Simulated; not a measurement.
# Pt2Si2Tm, PBE: a self-consistent calculation at fixed positions

Program: an electronic-structure code (development build), plane waves with its own PAW datasets. The cell matches entry 1538202 of the Crystallography Open Database, at 1.021 times its volume per atom.

## Input

Lengths are in Å, energies in eV and positions fractional. Keys for the starting density, mixing and convergence are left out.

```yaml
crystal:
  lattice:
    - [0.0, 4.147852, 0.0]
    - [4.147852, 0.0, 0.0]
    - [2.073926, 2.073926, -4.963478]
  atoms:
    - { symbol: Pt, position: [0.75, 0.25, 0.5] }
    - { symbol: Pt, position: [0.25, 0.75, 0.5] }
    - { symbol: Si, position: [0.37, 0.37, 0.26] }
    - { symbol: Si, position: [0.63, 0.63, 0.74] }
    - { symbol: Tm, position: [0.0, 0.0, 0.0] }
kpoints:
  mp_grid: { grid: [5, 5, 4], shift: [0.0, 0.0, 0.0] }
magnetization:
  spin_polarized: false
scf:
  occupations: { method: fermi_dirac }
  lower_state_search: "off"
hamiltonian:
  pseudopotentials: { kind: paw }
  xc: pbe
basis:
  ecutwfc: 420
```

## Result

- Free energy: -39233.6203 eV per cell, -7846.7241 eV per atom (its zero depends on the PAW datasets)
- Energy extrapolated to zero smearing: -39233.4169 eV per cell
- Valence electrons: 67
- k-points at the start of the run: 33
- Spin: not polarised

Electrons near each atom are the smooth valence density's integral over a sphere (radii in Å: Pt 1.40, Si 1.40, Tm 1.40). The spheres may overlap, only waves up to 11 Å⁻¹ are summed, and the values aren't ionic charges.

| Atom | Electrons |
|---|---|
| Pt 1 | 17.37 |
| Pt 2 | 17.37 |
| Si 3 | 3.95 |
| Si 4 | 3.95 |
| Tm 5 | 20.85 |

Long-wave Fourier components of the smooth valence density, as its integral over the cell times exp(-iG·r), in electrons:

| h k l | d, Å | Re | Im |
|---|---|---|---|
| 0 0 1 | 4.963 | -10.4 | 0.00 |
| 0 1 0 | 3.827 | 15.3 | 0.00 |
| 0 1 1 | 3.827 | 15.3 | 0.00 |
| 1 0 0 | 3.827 | 15.3 | 0.00 |
| 1 0 1 | 3.827 | 15.3 | 0.00 |
| 1 1 1 | 2.933 | -3.76 | 0.00 |
| 1 -1 0 | 2.933 | -3.76 | 0.00 |
| 0 1 2 | 2.587 | 15.3 | 0.00 |
| 0 1 -1 | 2.587 | 15.3 | 0.00 |
| 1 0 2 | 2.587 | 15.3 | 0.00 |
| 1 0 -1 | 2.587 | 15.3 | 0.00 |
| 1 1 0 | 2.525 | 32.0 | 0.00 |
| 1 1 2 | 2.525 | 32.0 | 0.00 |
| 1 -1 1 | 2.525 | 32.0 | 0.00 |

This state isn't known to be the ground state.
